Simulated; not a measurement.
# Ca4C6Li2H2, PBE: a self-consistent calculation at fixed positions

Program: an electronic-structure code (development build), plane waves with its own PAW datasets. The cell matches entry 4103659 of the Crystallography Open Database, at 0.974 times its volume per atom.

## Input

Lengths are in Å, energies in eV and positions fractional. Keys for the starting density, mixing and convergence are left out.

```yaml
crystal:
  lattice:
    - [6.764704, 0.0, 0.0]
    - [0.0, 6.764704, 0.0]
    - [0.0, 0.0, 3.719418]
  atoms:
    - { symbol: Ca, position: [0.18142, 0.68142, 0.5] }
    - { symbol: Ca, position: [0.31858, 0.18142, 0.5] }
    - { symbol: Ca, position: [0.81858, 0.31858, 0.5] }
    - { symbol: Ca, position: [0.68142, 0.81858, 0.5] }
    - { symbol: C, position: [0.63735, 0.13735, 0.0] }
    - { symbol: C, position: [0.86265, 0.63735, 0.0] }
    - { symbol: C, position: [0.36265, 0.86265, 0.0] }
    - { symbol: C, position: [0.13735, 0.36265, 0.0] }
    - { symbol: C, position: [0.0, 0.5, 0.0] }
    - { symbol: C, position: [0.5, 0.0, 0.0] }
    - { symbol: Li, position: [0.0, 0.0, 0.0] }
    - { symbol: Li, position: [0.5, 0.5, 0.0] }
    - { symbol: H, position: [0.0, 0.0, 0.5] }
    - { symbol: H, position: [0.5, 0.5, 0.5] }
kpoints:
  mp_grid: { grid: [3, 3, 5], shift: [0.0, 0.0, 0.0] }
magnetization:
  spin_polarized: false
scf:
  occupations: { method: fermi_dirac, width: 0.0583 }
  lower_state_search: "off"
hamiltonian:
  pseudopotentials: { kind: paw }
  xc: pbe
basis:
  ecutwfc: 420
```

## Result

- Free energy: -9217.7922 eV per cell, -658.4137 eV per atom (its zero depends on the PAW datasets)
- Energy extrapolated to zero smearing: -9217.7922 eV per cell
- Valence electrons: 72
- k-points at the start of the run: 9
- Spin: not polarised

Electrons near each atom are the smooth valence density's integral over a sphere (radii in Å: Ca 1.40, C 1.06, Li 1.40, H 0.66). The spheres may overlap, only waves up to 11 Å⁻¹ are summed, and the values aren't ionic charges.

| Atom | Electrons |
|---|---|
| Ca 1 | 8.59 |
| Ca 2 | 8.59 |
| Ca 3 | 8.59 |
| Ca 4 | 8.59 |
| C 5 | 4.19 |
| C 6 | 4.19 |
| C 7 | 4.19 |
| C 8 | 4.19 |
| C 9 | 4.79 |
| C 10 | 4.79 |
| Li 11 | 2.85 |
| Li 12 | 2.85 |
| H 13 | 0.67 |
| H 14 | 0.67 |

Long-wave Fourier components of the smooth valence density, as its integral over the cell times exp(-iG·r), in electrons:

| h k l | d, Å | Re | Im |
|---|---|---|---|
| 1 1 0 | 4.783 | -10.8 | 0.00 |
| 1 -1 0 | 4.783 | -10.8 | 0.00 |
| 0 0 1 | 3.719 | -6.49 | 0.00 |
| 0 2 0 | 3.382 | -7.32 | 0.00 |
| 2 0 0 | 3.382 | -7.32 | 0.00 |
| 1 2 0 | 3.025 | -8.16 | 0.00 |
| 1 -2 0 | 3.025 | 8.16 | 0.00 |
| 2 1 0 | 3.025 | 8.16 | 0.00 |
| 2 -1 0 | 3.025 | -8.16 | 0.00 |
| 1 1 1 | 2.936 | -2.43 | 0.00 |
| 1 1 -1 | 2.936 | -2.43 | 0.00 |
| 1 -1 1 | 2.936 | -2.43 | 0.00 |
| 1 -1 -1 | 2.936 | -2.43 | 0.00 |
| 0 2 1 | 2.502 | 16.8 | 0.00 |

This state isn't known to be the ground state.
